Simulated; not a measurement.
# BiAgCs2Cl6, PBE: a self-consistent calculation at fixed positions

Program: an electronic-structure code (development build), plane waves with its own PAW datasets. The cell is a known structure type with other elements put in, then strained and with its atoms displaced. It was generated, and needn't be a real material. It carries a charge of +1 e.

## Input

Lengths are in Å, energies in eV and positions fractional. Keys for the starting density, mixing and convergence are left out.

```yaml
crystal:
  lattice:
    - [0.014016, 5.337525, 5.331353]
    - [5.342758, -0.009495, 5.354863]
    - [5.320775, 5.339053, 0.012488]
  atoms:
    - { symbol: Bi, position: [0.02376, 0.997906, 0.983124] }
    - { symbol: Ag, position: [0.477273, 0.470423, 0.499346] }
    - { symbol: Cs, position: [0.246065, 0.247356, 0.21552] }
    - { symbol: Cs, position: [0.772144, 0.747153, 0.753507] }
    - { symbol: Cl, position: [0.275967, 0.709356, 0.267] }
    - { symbol: Cl, position: [0.199318, 0.791375, 0.764941] }
    - { symbol: Cl, position: [0.719994, 0.27585, 0.734933] }
    - { symbol: Cl, position: [0.765775, 0.227637, 0.278959] }
    - { symbol: Cl, position: [0.243675, 0.24274, 0.733765] }
    - { symbol: Cl, position: [0.760159, 0.736275, 0.243179] }
kpoints:
  mp_grid: { grid: [3, 3, 3], shift: [0.0, 0.5, 0.5] }
magnetization:
  spin_polarized: false
scf:
  occupations: { method: fermi_dirac, width: 0.0371 }
  lower_state_search: "off"
hamiltonian:
  pseudopotentials: { kind: paw }
  xc: pbe
total_charge: 1
basis:
  ecutwfc: 420
```

## Result

- Free energy: -37821.9967 eV per cell, -3782.1997 eV per atom (its zero depends on the PAW datasets)
- Energy extrapolated to zero smearing: -37821.9895 eV per cell
- Valence electrons: 93
- k-points at the start of the run: 14
- Spin: not polarised

Electrons near each atom are the smooth valence density's integral over a sphere (radii in Å: Bi 1.40, Ag 1.40, Cs 1.40, Cl 1.28). The spheres may overlap, only waves up to 11 Å⁻¹ are summed, and the values aren't ionic charges.

| Atom | Electrons |
|---|---|
| Bi 1 | 12.68 |
| Ag 2 | 17.96 |
| Cs 3 | 6.66 |
| Cs 4 | 6.67 |
| Cl 5 | 6.22 |
| Cl 6 | 6.30 |
| Cl 7 | 6.14 |
| Cl 8 | 6.19 |
| Cl 9 | 6.25 |
| Cl 10 | 6.13 |

Long-wave Fourier components of the smooth valence density, as the integral over the cell of the density times exp(-iG·r), in electrons:

| h k l | d, Å | Re | Im |
|---|---|---|---|
| 0 1 0 | 6.181 | -4.69 | -3.26 |
| 1 1 1 | 6.167 | -7.06 | -5.89 |
| 0 0 1 | 6.147 | -5.21 | 1.27 |
| 1 0 0 | 6.145 | -2.51 | -3.81 |
| 1 0 1 | 5.343 | 27.1 | 1.68 |
| 1 1 0 | 5.337 | 26.1 | 4.82 |
| 0 1 1 | 5.325 | 27.0 | 7.30 |
| 1 2 1 | 3.782 | 21.6 | 8.12 |
| 0 1 -1 | 3.780 | 23.2 | 1.31 |
| 1 -1 0 | 3.774 | 24.7 | -4.64 |
| 2 1 1 | 3.772 | 21.4 | 3.44 |
| 1 1 2 | 3.769 | 22.1 | 10.2 |
| 1 0 -1 | 3.757 | 23.2 | -2.98 |
| 1 2 0 | 3.226 | -4.20 | -7.77 |

This state isn't known to be the ground state.
